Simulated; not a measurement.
# Rb2Li2Cr2O8, a composed functional: a self-consistent calculation at fixed positions

Program: an electronic-structure code (development build), plane waves with its own PAW datasets. The cell is a slab in vacuum. It was generated, and needn't be a real material.

## Input

Lengths are in Å, energies in eV and positions fractional. Keys for the starting density, mixing and convergence are left out.

```yaml
crystal:
  lattice:
    - [5.436233, 0.0, 0.0]
    - [-0.271206, -9.374549, 0.0]
    - [0.0, 0.0, 20.52708378]
  atoms:
    - { symbol: Rb, position: [0.91681, 0.004727, 0.42393786] }
    - { symbol: Rb, position: [0.899383, 0.503378, 0.42273581] }
    - { symbol: Li, position: [0.896325, 0.178378, 0.57939768] }
    - { symbol: Li, position: [0.390773, 0.679319, 0.50316098] }
    - { symbol: Cr, position: [0.886266, 0.790756, 0.58591293] }
    - { symbol: Cr, position: [0.390682, 0.295575, 0.49937119] }
    - { symbol: O, position: [0.864775, 0.965156, 0.57855806] }
    - { symbol: O, position: [0.395692, 0.483785, 0.49898037] }
    - { symbol: O, position: [0.097099, 0.225379, 0.51125218] }
    - { symbol: O, position: [0.519799, 0.245996, 0.43055519] }
    - { symbol: O, position: [0.556393, 0.234611, 0.56523219] }
    - { symbol: O, position: [0.07146, 0.746797, 0.51648443] }
    - { symbol: O, position: [0.597199, 0.742495, 0.57813281] }
    - { symbol: O, position: [0.537799, 0.725222, 0.41408707] }
kpoints:
  mp_grid: { grid: [4, 2, 1], shift: [0.5, 0.0, 0.0] }
magnetization:
  spin_polarized: false
scf:
  occupations: { method: fermi_dirac }
  lower_state_search: "off"
hamiltonian:
  pseudopotentials: { kind: paw }
  xc: { exchange: b88, correlation: pbe }
efield:
  axis: 3
  dipole_correction: true
basis:
  ecutwfc: 420
```

## Result

- Free energy: -18288.6229 eV per cell, -1306.3302 eV per atom (its zero depends on the PAW datasets)
- Energy extrapolated to zero smearing: -18288.4268 eV per cell
- Valence electrons: 100
- k-points at the start of the run: 4
- Spin: not polarised

Electrons near each atom are the smooth valence density's integral over a sphere (radii in Å: Rb 1.40, Li 1.40, Cr 1.40, O 0.95). The spheres may overlap, only waves up to 11 Å⁻¹ are summed, and the values aren't ionic charges.

| Atom | Electrons |
|---|---|
| Rb 1 | 7.44 |
| Rb 2 | 7.45 |
| Li 3 | 3.37 |
| Li 4 | 3.74 |
| Cr 5 | 15.29 |
| Cr 6 | 15.82 |
| O 7 | 5.65 |
| O 8 | 5.60 |
| O 9 | 5.66 |
| O 10 | 5.64 |
| O 11 | 5.59 |
| O 12 | 5.56 |
| O 13 | 5.65 |
| O 14 | 5.33 |

Long-wave Fourier components of the smooth valence density, as the integral over the cell of the density times exp(-iG·r), in electrons:

| h k l | d, Å | Re | Im |
|---|---|---|---|
| 0 0 1 | 20.527 | -91.4 | 3.82 |
| 0 0 2 | 10.264 | 68.3 | -6.90 |
| 0 1 0 | 9.374 | -0.26 | 0.86 |
| 0 1 1 | 8.527 | -4.61 | 6.97 |
| 0 1 -1 | 8.527 | 7.42 | -4.32 |
| 0 1 2 | 6.922 | 5.77 | -16.6 |
| 0 1 -2 | 6.922 | -14.7 | 2.66 |
| 0 0 3 | 6.842 | -38.0 | 8.64 |
| 0 1 3 | 5.527 | -3.08 | 24.5 |
| 0 1 -3 | 5.527 | 20.0 | 2.83 |
| 1 0 0 | 5.434 | -1.39 | 9.78 |
| 1 0 1 | 5.253 | -1.81 | -2.48 |
| 1 0 -1 | 5.253 | 6.33 | -10.1 |
| 0 0 4 | 5.132 | 9.34 | -8.77 |

This state isn't known to be the ground state. Spin polarisation was switched off, and a magnetic state may lie much lower.
